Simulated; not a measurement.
# RhTa2, PBE: a self-consistent calculation at fixed positions

Program: an electronic-structure code (development build), plane waves with its own PAW datasets. The cell is a known structure type with other elements put in, then strained and with its atoms displaced. It was generated, and needn't be a real material.

## Input

Lengths are in Å, energies in eV and positions fractional. Keys for the starting density, mixing and convergence are left out.

```yaml
crystal:
  lattice:
    - [4.335782, -0.019942, -0.115755]
    - [-0.019942, 4.214871, -0.049678]
    - [-0.076255, -0.032726, 2.730309]
  atoms:
    - { symbol: Rh, position: [0.005701, 0.962896, 0.002968] }
    - { symbol: Ta, position: [0.04641, 0.504139, 0.470036] }
    - { symbol: Ta, position: [0.484403, 0.016797, 0.580888] }
kpoints:
  mp_grid: { grid: [4, 4, 7], shift: [0.0, 0.0, 0.0] }
magnetization:
  spin_polarized: false
scf:
  occupations: { method: fermi_dirac, width: 0.0304 }
  lower_state_search: "off"
hamiltonian:
  pseudopotentials: { kind: paw }
  xc: pbe
basis:
  ecutwfc: 420
```

## Result

- Free energy: -26264.6295 eV per cell, -8754.8765 eV per atom (its zero depends on the PAW datasets)
- Energy extrapolated to zero smearing: -26264.6236 eV per cell
- Valence electrons: 43
- k-points at the start of the run: 58
- Spin: not polarised

Electrons near each atom are the smooth valence density's integral over a sphere (radii in Å: Rh 1.40, Ta 1.40). The spheres may overlap, only waves up to 11 Å⁻¹ are summed, and the values aren't ionic charges.

| Atom | Electrons |
|---|---|
| Rh 1 | 17.31 |
| Ta 2 | 11.73 |
| Ta 3 | 11.62 |

Long-wave Fourier components of the smooth valence density, as its integral over the cell times exp(-iG·r), in electrons:

| h k l | d, Å | Re | Im |
|---|---|---|---|
| 1 0 0 | 4.331 | 13.1 | -4.05 |
| 0 1 0 | 4.214 | 12.9 | 2.37 |
| 1 -1 0 | 3.036 | -2.54 | -2.52 |
| 1 1 0 | 3.005 | -2.31 | 4.22 |
| 0 0 1 | 2.727 | -0.90 | 1.56 |
| 1 0 -1 | 2.367 | 8.05 | 4.72 |
| 0 1 -1 | 2.315 | 8.13 | -0.70 |
| 0 1 1 | 2.264 | 8.46 | 4.92 |
| 1 0 1 | 2.252 | 7.47 | -1.64 |
| 2 0 0 | 2.165 | 14.8 | -2.03 |
| 0 2 0 | 2.107 | 14.0 | 2.19 |
| 1 1 -1 | 2.077 | 13.3 | 1.48 |
| 1 -1 -1 | 2.050 | 12.7 | -0.95 |
| 1 -1 1 | 2.008 | 13.1 | -3.21 |

This state isn't known to be the ground state.
